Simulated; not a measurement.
# Rh3B2Ce, PBE: a self-consistent calculation at fixed positions

Program: an electronic-structure code (development build), plane waves with its own PAW datasets. The cell is strained, with displaced atoms. It was generated, and needn't be a real material.

## Input

Lengths are in Å, energies in eV and positions fractional. Keys for the starting density, mixing and convergence are left out.

```yaml
crystal:
  lattice:
    - [5.517989, 0.009254, 0.012403]
    - [-2.75098, 4.77755, -0.003915]
    - [0.006984, 0.001487, 3.096405]
  atoms:
    - { symbol: Rh, position: [0.977783, 0.473896, 0.478443], spin: 1.0 }
    - { symbol: Rh, position: [0.50653, 0.032068, 0.4877], spin: -1.0 }
    - { symbol: Rh, position: [0.518441, 0.529018, 0.485614], spin: 1.0 }
    - { symbol: B, position: [0.345286, 0.656518, 0.971422] }
    - { symbol: B, position: [0.672113, 0.338965, 0.955361] }
    - { symbol: Ce, position: [0.999667, 0.984529, 0.038602], spin: -1.0 }
kpoints:
  mp_grid: { grid: [4, 4, 6], shift: [0.0, 0.0, 0.5] }
magnetization:
  spin_polarized: true
scf:
  occupations: { method: fermi_dirac, width: 0.0164 }
hamiltonian:
  pseudopotentials: { kind: paw }
  xc: pbe
basis:
  ecutwfc: 420
```

## Result

- Free energy: -26099.5262 eV per cell, -4349.9210 eV per atom (its zero depends on the PAW datasets)
- Energy extrapolated to zero smearing: -26099.5234 eV per cell
- Valence electrons: 69
- k-points at the start of the run: 48
- Spin: collinear
- Total spin moment of the cell: about -0.6 μB

Electrons near each atom are the smooth valence density's integral over a sphere (radii in Å: Rh 1.40, B 1.15, Ce 1.40). The spheres may overlap, only waves up to 11 Å⁻¹ are summed, and the values aren't ionic charges. The spin moments are the program's own, from other spheres that don't overlap.

| Atom | Electrons | Spin moment, μB |
|---|---|---|
| Rh 1 | 16.62 | 0.03 |
| Rh 2 | 16.60 | 0.03 |
| Rh 3 | 16.68 | 0.03 |
| B 4 | 2.88 | 0.01 |
| B 5 | 3.17 | 0.01 |
| Ce 6 | 9.47 | -0.60 |

Long-wave Fourier components of the smooth valence density, as its integral over the cell times exp(-iG·r), in electrons:

| h k l | d, Å | Re | Im |
|---|---|---|---|
| 1 0 0 | 4.787 | -8.31 | 4.31 |
| 0 1 0 | 4.782 | -8.29 | -1.82 |
| 1 -1 0 | 4.773 | -7.81 | -1.60 |
| 0 0 1 | 3.096 | -25.3 | -3.79 |
| 1 1 0 | 2.764 | -3.51 | -3.20 |
| 2 -1 0 | 2.759 | -3.85 | -0.16 |
| 1 -2 0 | 2.756 | -3.12 | -8.83 |
| 1 0 1 | 2.605 | 11.8 | -3.49 |
| 1 -1 1 | 2.602 | 11.5 | 0.49 |
| 0 1 1 | 2.600 | 11.3 | 2.28 |
| 0 1 -1 | 2.598 | 11.3 | 1.72 |
| 1 0 -1 | 2.595 | 11.4 | -1.92 |
| 1 -1 -1 | 2.594 | 11.5 | 0.32 |
| 2 0 0 | 2.393 | 26.9 | -0.19 |

This state isn't known to be the ground state. An open f shell has many self-consistent states, and a run often ends in a higher one.
